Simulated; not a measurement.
# SnF4Er, a composed functional: a self-consistent calculation at fixed positions

Program: an electronic-structure code (development build), plane waves with its own PAW datasets. The cell is a crystal's, with a point defect. It was generated, and needn't be a real material.

## Input

Lengths are in Å, energies in eV and positions fractional. Keys for the starting density, mixing and convergence are left out.

```yaml
crystal:
  lattice:
    - [0.010465, 4.511982, -0.088873]
    - [4.667499, 0.010465, -0.028912]
    - [2.367288, 2.348231, -4.434172]
  atoms:
    - { symbol: Sn, position: [0.995962, 0.01221, 0.998926] }
    - { symbol: F, position: [0.243917, 0.234872, 0.528999] }
    - { symbol: F, position: [0.763599, 0.768722, 0.46876] }
    - { symbol: F, position: [0.493889, 0.993128, 0.999501] }
    - { symbol: F, position: [0.98168, 0.502795, 0.00655] }
    - { symbol: Er, position: [0.239743, 0.744256, 0.522212] }
kpoints:
  mp_grid: { grid: [5, 5, 4], shift: [0.0, 0.0, 0.5] }
magnetization:
  spin_polarized: false
scf:
  occupations: { method: fermi_dirac }
  lower_state_search: "off"
hamiltonian:
  pseudopotentials: { kind: paw }
  xc: { exchange: { pbe: 0.58, rpbe: 0.42 }, correlation: pbesol }
total_charge: -1
basis:
  ecutwfc: 420
```

## Result

- Free energy: -21376.7170 eV per cell, -3562.7862 eV per atom (its zero depends on the PAW datasets)
- Energy extrapolated to zero smearing: -21376.4720 eV per cell
- Valence electrons: 65
- k-points at the start of the run: 50
- Spin: not polarised

Electrons near each atom are the smooth valence density's integral over a sphere (radii in Å: Sn 1.40, F 0.96, Er 1.40). The spheres may overlap, only waves up to 11 Å⁻¹ are summed, and the values aren't ionic charges.

| Atom | Electrons |
|---|---|
| Sn 1 | 12.68 |
| F 2 | 6.80 |
| F 3 | 6.82 |
| F 4 | 6.77 |
| F 5 | 6.78 |
| Er 6 | 20.49 |

Long-wave Fourier components of the smooth valence density, as its integral over the cell times exp(-iG·r), in electrons:

| h k l | d, Å | Re | Im |
|---|---|---|---|
| 0 0 1 | 4.372 | -6.70 | 2.22 |
| 0 1 1 | 4.139 | 9.38 | -17.3 |
| 0 1 0 | 4.096 | 10.7 | 16.8 |
| 1 0 1 | 4.074 | 13.0 | 17.7 |
| 1 0 0 | 3.945 | 11.7 | -16.3 |
| 1 1 1 | 3.250 | -6.79 | -0.90 |
| 1 -1 0 | 3.236 | -6.81 | -0.40 |
| 1 1 2 | 2.656 | 0.53 | -3.00 |
| 1 -1 1 | 2.626 | 0.60 | -1.10 |
| 1 -1 -1 | 2.577 | 0.32 | 2.26 |
| 1 1 0 | 2.563 | 0.42 | 0.42 |
| 1 0 2 | 2.493 | 1.12 | -12.4 |
| 0 1 2 | 2.486 | 7.36 | 12.8 |
| 0 1 -1 | 2.459 | 6.14 | -13.0 |

This state isn't known to be the ground state.
